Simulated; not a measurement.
# Si2SrNb2, PBE: a self-consistent calculation at fixed positions

Program: an electronic-structure code (development build), plane waves with its own PAW datasets. The cell is a known structure type with other elements put in, then strained and with its atoms displaced. It was generated, and needn't be a real material.

## Input

Lengths are in Å, energies in eV and positions fractional. Keys for the starting density, mixing and convergence are left out.

```yaml
crystal:
  lattice:
    - [-0.004278, 4.338272, 0.017615]
    - [4.348937, -0.004278, 0.005543]
    - [2.165979, 2.146815, -4.951329]
  atoms:
    - { symbol: Si, position: [0.30174, 0.355953, 0.290388] }
    - { symbol: Si, position: [0.582957, 0.619515, 0.754511] }
    - { symbol: Sr, position: [0.024463, 0.976572, 0.982493] }
    - { symbol: Nb, position: [0.770179, 0.198186, 0.422038] }
    - { symbol: Nb, position: [0.150485, 0.745989, 0.490645] }
kpoints:
  mp_grid: { grid: [5, 5, 4], shift: [0.5, 0.0, 0.0] }
magnetization:
  spin_polarized: false
scf:
  occupations: { method: fermi_dirac }
  lower_state_search: "off"
hamiltonian:
  pseudopotentials: { kind: paw }
  xc: pbe
basis:
  ecutwfc: 420
```

## Result

- Free energy: -13917.8461 eV per cell, -2783.5692 eV per atom (its zero depends on the PAW datasets)
- Energy extrapolated to zero smearing: -13917.7828 eV per cell
- Valence electrons: 44
- k-points at the start of the run: 51
- Spin: not polarised

Electrons near each atom are the smooth valence density's integral over a sphere (radii in Å: Si 1.40, Sr 1.40, Nb 1.40). The spheres may overlap, only waves up to 11 Å⁻¹ are summed, and the values aren't ionic charges.

| Atom | Electrons |
|---|---|
| Si 1 | 4.32 |
| Si 2 | 3.69 |
| Sr 3 | 8.24 |
| Nb 4 | 11.91 |
| Nb 5 | 11.85 |

Long-wave Fourier components of the smooth valence density, as its integral over the cell times exp(-iG·r), in electrons:

| h k l | d, Å | Re | Im |
|---|---|---|---|
| 0 0 1 | 4.963 | -12.5 | -4.49 |
| 0 1 0 | 3.987 | 6.09 | 1.17 |
| 1 0 0 | 3.987 | 10.1 | -0.25 |
| 0 1 1 | 3.980 | -2.40 | -0.98 |
| 1 0 1 | 3.963 | 0.89 | -2.31 |
| 1 -1 0 | 3.074 | -5.18 | -1.59 |
| 1 1 1 | 3.068 | -3.67 | -7.83 |
| 1 0 -1 | 2.641 | -1.58 | -0.31 |
| 0 1 -1 | 2.636 | 5.81 | 0.29 |
| 0 1 2 | 2.630 | 9.72 | 5.37 |
| 1 0 2 | 2.620 | 4.68 | 0.05 |
| 1 1 0 | 2.619 | 13.8 | 4.56 |
| 1 -1 -1 | 2.618 | 11.5 | -3.30 |
| 1 -1 1 | 2.609 | 13.9 | 2.88 |

This state isn't known to be the ground state.
